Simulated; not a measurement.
# Sb2Cs2Br2Se4, r2SCAN with spin-orbit coupling: a self-consistent calculation at fixed positions

Program: an electronic-structure code (development build), plane waves with its own PAW datasets. The cell is a known structure type with other elements put in, at an estimated volume. It was generated, and needn't be a real material.

## Input

Lengths are in Å, energies in eV and positions fractional. Keys for the starting density, mixing and convergence are left out.

```yaml
crystal:
  lattice:
    - [0.0, 4.296878, 0.0]
    - [7.071103, -2.148439, 0.0]
    - [0.204569, 0.0, -10.558221]
  atoms:
    - { symbol: Sb, position: [0.28673, 0.57346, 0.31185] }
    - { symbol: Sb, position: [0.71327, 0.42654, 0.68815] }
    - { symbol: Cs, position: [0.0, 0.0, 0.0] }
    - { symbol: Cs, position: [0.0, 0.0, 0.5] }
    - { symbol: Br, position: [0.36487, 0.72974, 0.92411] }
    - { symbol: Br, position: [0.63513, 0.27026, 0.07589] }
    - { symbol: Se, position: [0.35424, 0.70848, 0.54971] }
    - { symbol: Se, position: [0.64576, 0.29152, 0.45029] }
    - { symbol: Se, position: [0.91539, 0.83078, 0.25877] }
    - { symbol: Se, position: [0.08461, 0.16922, 0.74123] }
kpoints:
  mp_grid: { grid: [5, 3, 2], shift: [0.5, 0.0, 0.5] }
magnetization:
  noncollinear: true
  spin_orbit: true
scf:
  occupations: { method: fermi_dirac }
hamiltonian:
  pseudopotentials: { kind: paw_fr }
  xc: r2scan
basis:
  ecutwfc: 500
```

## Result

- Free energy: -51802.4604 eV per cell, -5180.2460 eV per atom (its zero depends on the PAW datasets)
- Energy extrapolated to zero smearing: -51802.3201 eV per cell
- Valence electrons: 126
- k-points at the start of the run: 15
- Spin: spinor wavefunctions, with every site's spin moment under 0.01 μB

Electrons near each atom are the smooth valence density's integral over a sphere (radii in Å: Sb 1.40, Cs 1.40, Br 1.40, Se 1.40). The spheres may overlap, only waves up to 11 Å⁻¹ are summed, and the values aren't ionic charges.

| Atom | Electrons |
|---|---|
| Sb 1 | 12.74 |
| Sb 2 | 12.74 |
| Cs 3 | 6.81 |
| Cs 4 | 6.83 |
| Br 5 | 6.08 |
| Br 6 | 6.08 |
| Se 7 | 14.99 |
| Se 8 | 14.99 |
| Se 9 | 14.94 |
| Se 10 | 14.94 |

Long-wave Fourier components of the smooth valence density, as its integral over the cell times exp(-iG·r), in electrons:

| h k l | d, Å | Re | Im |
|---|---|---|---|
| 0 0 1 | 10.558 | -30.0 | 0.00 |
| 0 1 0 | 7.070 | -4.21 | 0.00 |
| 0 1 1 | 5.928 | 35.1 | 0.00 |
| 0 1 -1 | 5.822 | -7.99 | 0.00 |
| 0 0 2 | 5.279 | -3.68 | 0.00 |
| 0 1 2 | 4.270 | 3.15 | 0.00 |
| 0 1 -2 | 4.191 | 7.31 | 0.00 |
| 1 0 0 | 4.111 | 5.30 | 0.00 |
| 1 -1 0 | 4.111 | 5.30 | 0.00 |
| 1 0 1 | 3.838 | 13.1 | 0.00 |
| 1 -1 -1 | 3.838 | 13.0 | 0.00 |
| 1 0 -1 | 3.824 | 7.34 | 0.00 |
| 1 -1 1 | 3.824 | 7.34 | 0.00 |
| 0 2 0 | 3.535 | -20.8 | 0.00 |

A later search on this cell and these settings reached a state 1.8 meV per atom lower, so the state above isn't the ground state.
